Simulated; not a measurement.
# O6Sr2GdRe, r2SCAN: a self-consistent calculation at fixed positions

Program: an electronic-structure code (development build), plane waves with its own PAW datasets. The cell matches entry 1534228 of the Crystallography Open Database, at 0.971 times its volume per atom.

## Input

Lengths are in Å, energies in eV and positions fractional. Keys for the starting density, mixing and convergence are left out.

```yaml
crystal:
  lattice:
    - [0.0, 4.079269, 4.079269]
    - [4.079269, 0.0, 4.079269]
    - [4.079269, 4.079269, 0.0]
  atoms:
    - { symbol: O, position: [0.75, 0.25, 0.25] }
    - { symbol: O, position: [0.25, 0.75, 0.25] }
    - { symbol: O, position: [0.25, 0.75, 0.75] }
    - { symbol: O, position: [0.75, 0.25, 0.75] }
    - { symbol: O, position: [0.25, 0.25, 0.75] }
    - { symbol: O, position: [0.75, 0.75, 0.25] }
    - { symbol: Sr, position: [0.25, 0.25, 0.25] }
    - { symbol: Sr, position: [0.75, 0.75, 0.75] }
    - { symbol: Gd, position: [0.5, 0.5, 0.5] }
    - { symbol: Re, position: [0.0, 0.0, 0.0] }
kpoints:
  mp_grid: { grid: [4, 4, 4], shift: [0.0, 0.0, 0.0] }
magnetization:
  spin_polarized: false
scf:
  occupations: { method: fermi_dirac }
  lower_state_search: standard
hamiltonian:
  pseudopotentials: { kind: paw }
  xc: r2scan
basis:
  ecutwfc: 500
```

## Result

- Free energy: -30750.5163 eV per cell, -3075.0516 eV per atom (its zero depends on the PAW datasets)
- Energy extrapolated to zero smearing: -30750.3927 eV per cell
- Valence electrons: 89
- k-points at the start of the run: 36 (the crystal's symmetry wasn't imposed)
- Spin: not polarised

Electrons near each atom are the smooth valence density's integral over a sphere (radii in Å: O 0.95, Sr 1.40, Gd 1.40, Re 1.40). The spheres may overlap, only waves up to 11 Å⁻¹ are summed, and the values aren't ionic charges.

| Atom | Electrons |
|---|---|
| O 1 | 5.76 |
| O 2 | 5.76 |
| O 3 | 5.76 |
| O 4 | 5.76 |
| O 5 | 5.76 |
| O 6 | 5.76 |
| Sr 7 | 7.97 |
| Sr 8 | 7.97 |
| Gd 9 | 16.89 |
| Re 10 | 13.92 |

Long-wave Fourier components of the smooth valence density, as its integral over the cell times exp(-iG·r), in electrons:

| h k l | d, Å | Re | Im |
|---|---|---|---|
| 0 0 1 | 4.710 | -2.73 | 0.00 |
| 0 1 0 | 4.710 | -2.72 | 0.00 |
| 1 0 0 | 4.710 | -2.73 | 0.00 |
| 1 1 1 | 4.710 | -2.73 | 0.00 |
| 0 1 1 | 4.079 | 21.5 | 0.00 |
| 1 0 1 | 4.079 | 21.5 | 0.00 |
| 1 1 0 | 4.079 | 21.5 | 0.00 |
| 0 1 -1 | 2.885 | 17.8 | 0.00 |
| 1 0 -1 | 2.885 | 17.8 | 0.00 |
| 1 1 2 | 2.885 | 17.8 | 0.00 |
| 1 2 1 | 2.885 | 17.8 | 0.00 |
| 1 -1 0 | 2.885 | 17.8 | 0.00 |
| 2 1 1 | 2.885 | 17.8 | 0.00 |
| 0 1 2 | 2.460 | -2.24 | 0.00 |

This state isn't known to be the ground state.
